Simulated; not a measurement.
# Br4Lu2, a composed functional: a self-consistent calculation at fixed positions

Program: an electronic-structure code (development build), plane waves with its own PAW datasets. The cell is a known structure type with other elements put in, then strained and with its atoms displaced. It was generated, and needn't be a real material.

## Input

Lengths are in Å, energies in eV and positions fractional. Keys for the starting density, mixing and convergence are left out.

```yaml
crystal:
  lattice:
    - [6.517907, 0.000236, -0.000107]
    - [0.000247, 6.802734, -0.000333]
    - [-7.1e-05, -0.00021, 4.298145]
  atoms:
    - { symbol: Br, position: [0.274436, 0.324355, 0.999067] }
    - { symbol: Br, position: [0.728618, 0.667785, 0.007148] }
    - { symbol: Br, position: [0.773495, 0.175515, 0.503299] }
    - { symbol: Br, position: [0.225106, 0.827687, 0.504274] }
    - { symbol: Lu, position: [0.007089, 0.001698, 0.995942] }
    - { symbol: Lu, position: [0.49512, 0.500289, 0.50341] }
kpoints:
  mp_grid: { grid: [3, 3, 4], shift: [0.5, 0.5, 0.5] }
magnetization:
  spin_polarized: false
scf:
  occupations: { method: fermi_dirac }
  lower_state_search: "off"
hamiltonian:
  pseudopotentials: { kind: paw }
  xc: { exchange: r2scan, correlation: pbesol }
basis:
  ecutwfc: 500
```

## Result

- Free energy: -40716.2341 eV per cell, -6786.0390 eV per atom (its zero depends on the PAW datasets)
- Energy extrapolated to zero smearing: -40716.1392 eV per cell
- Valence electrons: 78
- k-points at the start of the run: 18
- Spin: not polarised

Electrons near each atom are the smooth valence density's integral over a sphere (radii in Å: Br 1.40, Lu 1.40). The spheres may overlap, only waves up to 11 Å⁻¹ are summed, and the values aren't ionic charges.

| Atom | Electrons |
|---|---|
| Br 1 | 6.19 |
| Br 2 | 6.17 |
| Br 3 | 6.17 |
| Br 4 | 6.19 |
| Lu 5 | 22.81 |
| Lu 6 | 22.81 |

Long-wave Fourier components of the smooth valence density, as its integral over the cell times exp(-iG·r), in electrons:

| h k l | d, Å | Re | Im |
|---|---|---|---|
| 0 1 0 | 6.803 | -0.15 | -0.40 |
| 1 0 0 | 6.518 | 0.08 | -1.65 |
| 1 1 0 | 4.707 | 42.9 | -0.73 |
| 1 -1 0 | 4.706 | 42.8 | -0.46 |
| 0 0 1 | 4.298 | -0.01 | 0.99 |
| 0 1 -1 | 3.634 | 30.5 | -0.52 |
| 0 1 1 | 3.634 | 30.8 | -0.04 |
| 1 0 -1 | 3.588 | 35.0 | -0.39 |
| 1 0 1 | 3.588 | 35.6 | -0.14 |
| 0 2 0 | 3.401 | 28.8 | -0.57 |
| 2 0 0 | 3.259 | 23.2 | -0.45 |
| 1 1 -1 | 3.174 | -11.0 | -2.63 |
| 1 -1 1 | 3.174 | 11.0 | -0.71 |
| 1 1 1 | 3.174 | -11.1 | -0.47 |

This state isn't known to be the ground state.
